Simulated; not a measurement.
# Tl2Ca4Cl2B6, PBE: a self-consistent calculation at fixed positions

Program: an electronic-structure code (development build), plane waves with its own PAW datasets. The cell is disordered. It was generated, and needn't be a real material.

## Input

Lengths are in Å, energies in eV and positions fractional. Keys for the starting density, mixing and convergence are left out.

```yaml
crystal:
  lattice:
    - [6.776188, 0.551536, 0.25247]
    - [0.830615, 6.140806, 1.129603]
    - [-0.548795, 0.030845, 6.283567]
  atoms:
    - { symbol: Tl, position: [0.846454, 0.003331, 0.955668] }
    - { symbol: Tl, position: [0.20875, 0.079014, 0.190986] }
    - { symbol: Ca, position: [0.124677, 0.83752, 0.633959] }
    - { symbol: Ca, position: [0.692288, 0.056936, 0.38618] }
    - { symbol: Ca, position: [0.59687, 0.714411, 0.76934] }
    - { symbol: Ca, position: [0.322239, 0.469657, 0.363913] }
    - { symbol: Cl, position: [0.075371, 0.287493, 0.635766] }
    - { symbol: Cl, position: [0.929673, 0.380021, 0.9351] }
    - { symbol: B, position: [0.825242, 0.46769, 0.239468] }
    - { symbol: B, position: [0.519914, 0.774827, 0.224911] }
    - { symbol: B, position: [0.062901, 0.634114, 0.023821] }
    - { symbol: B, position: [0.748843, 0.325951, 0.652635] }
    - { symbol: B, position: [0.476711, 0.134912, 0.899194] }
    - { symbol: B, position: [0.626625, 0.344901, 0.031342] }
kpoints:
  mp_grid: { grid: [3, 3, 3], shift: [0.5, 0.0, 0.0] }
magnetization:
  spin_polarized: false
scf:
  occupations: { method: fermi_dirac }
  lower_state_search: "off"
hamiltonian:
  pseudopotentials: { kind: paw }
  xc: pbe
basis:
  ecutwfc: 420
```

## Result

- Free energy: -33233.1052 eV per cell, -2373.7932 eV per atom (its zero depends on the PAW datasets)
- Energy extrapolated to zero smearing: -33232.9928 eV per cell
- Valence electrons: 98
- k-points at the start of the run: 14
- Spin: not polarised

Electrons near each atom are the smooth valence density's integral over a sphere (radii in Å: Tl 1.40, Ca 1.40, Cl 1.28, B 1.15). The spheres may overlap, only waves up to 11 Å⁻¹ are summed, and the values aren't ionic charges.

| Atom | Electrons |
|---|---|
| Tl 1 | 11.62 |
| Tl 2 | 11.41 |
| Ca 3 | 8.53 |
| Ca 4 | 8.63 |
| Ca 5 | 8.57 |
| Ca 6 | 8.52 |
| Cl 7 | 6.37 |
| Cl 8 | 6.57 |
| B 9 | 2.23 |
| B 10 | 2.27 |
| B 11 | 2.41 |
| B 12 | 2.42 |
| B 13 | 2.28 |
| B 14 | 2.52 |

Long-wave Fourier components of the smooth valence density, as its integral over the cell times exp(-iG·r), in electrons:

| h k l | d, Å | Re | Im |
|---|---|---|---|
| 1 0 0 | 6.614 | 8.81 | 2.99 |
| 0 0 1 | 6.188 | 5.82 | -0.12 |
| 0 1 0 | 6.040 | 12.4 | -6.72 |
| 1 1 0 | 5.077 | 5.19 | -2.29 |
| 0 1 1 | 4.795 | -4.10 | -5.42 |
| 1 0 -1 | 4.737 | 16.1 | 3.82 |
| 1 0 1 | 4.329 | -4.15 | 15.9 |
| 1 1 1 | 4.107 | 3.46 | -3.06 |
| 1 -1 0 | 4.024 | 4.85 | 10.9 |
| 0 1 -1 | 3.967 | 14.0 | 1.12 |
| 1 1 -1 | 3.765 | -7.55 | -8.06 |
| 1 -1 -1 | 3.690 | 4.65 | -0.85 |
| 2 0 0 | 3.307 | -9.14 | -9.48 |
| 2 1 0 | 3.229 | -1.86 | -0.71 |

This state isn't known to be the ground state.
